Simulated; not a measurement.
# LaBAl2Ru2, a composed functional: a self-consistent calculation at fixed positions

Program: an electronic-structure code (development build), plane waves with its own PAW datasets. The cell is strained, with displaced atoms. It was generated, and needn't be a real material.

## Input

Lengths are in Å, energies in eV and positions fractional. Keys for the starting density, mixing and convergence are left out.

```yaml
crystal:
  lattice:
    - [4.135572, -0.034022, 0.009232]
    - [-0.034022, 4.168677, -0.008509]
    - [0.012413, -0.01144, 5.604623]
  atoms:
    - { symbol: La, position: [0.982044, 0.993645, 0.509795] }
    - { symbol: B, position: [0.003727, 0.992861, 0.006141] }
    - { symbol: Al, position: [0.494436, 0.496886, 0.25034] }
    - { symbol: Al, position: [0.51214, 0.515314, 0.734608] }
    - { symbol: Ru, position: [0.017466, 0.495378, 0.990231] }
    - { symbol: Ru, position: [0.504576, 0.988219, 0.9954] }
kpoints:
  mp_grid: { grid: [4, 4, 3], shift: [0.5, 0.0, 0.0] }
magnetization:
  spin_polarized: false
scf:
  occupations: { method: fermi_dirac, width: 0.0151 }
  lower_state_search: "off"
hamiltonian:
  pseudopotentials: { kind: paw }
  xc: { exchange: r2scan, correlation: pbe }
basis:
  ecutwfc: 500
```

## Result

- Free energy: -19285.2363 eV per cell, -3214.2060 eV per atom (its zero depends on the PAW datasets)
- Energy extrapolated to zero smearing: -19285.2347 eV per cell
- Valence electrons: 52
- k-points at the start of the run: 24
- Spin: not polarised

Electrons near each atom are the smooth valence density's integral over a sphere (radii in Å: La 1.40, B 1.15, Al 1.40, Ru 1.40). The spheres may overlap, only waves up to 11 Å⁻¹ are summed, and the values aren't ionic charges.

| Atom | Electrons |
|---|---|
| La 1 | 8.24 |
| B 2 | 3.24 |
| Al 3 | 2.47 |
| Al 4 | 2.52 |
| Ru 5 | 15.58 |
| Ru 6 | 15.59 |

Long-wave Fourier components of the smooth valence density, as its integral over the cell times exp(-iG·r), in electrons:

| h k l | d, Å | Re | Im |
|---|---|---|---|
| 0 0 1 | 5.604 | 21.8 | 1.65 |
| 0 1 0 | 4.168 | 5.57 | 1.01 |
| 1 0 0 | 4.135 | 5.43 | -0.27 |
| 0 1 -1 | 3.351 | -2.96 | 0.47 |
| 0 1 1 | 3.338 | -3.15 | 0.24 |
| 1 0 1 | 3.334 | -3.12 | -0.87 |
| 1 0 -1 | 3.321 | -2.98 | -2.03 |
| 1 -1 0 | 2.960 | -12.8 | 2.55 |
| 1 1 0 | 2.912 | -12.9 | 0.86 |
| 0 0 2 | 2.802 | 21.8 | 1.03 |
| 1 -1 1 | 2.624 | -18.8 | 1.15 |
| 1 -1 -1 | 2.611 | -18.5 | 2.36 |
| 1 1 1 | 2.584 | -18.4 | -0.72 |
| 1 1 -1 | 2.584 | -18.4 | 0.51 |

This state isn't known to be the ground state.
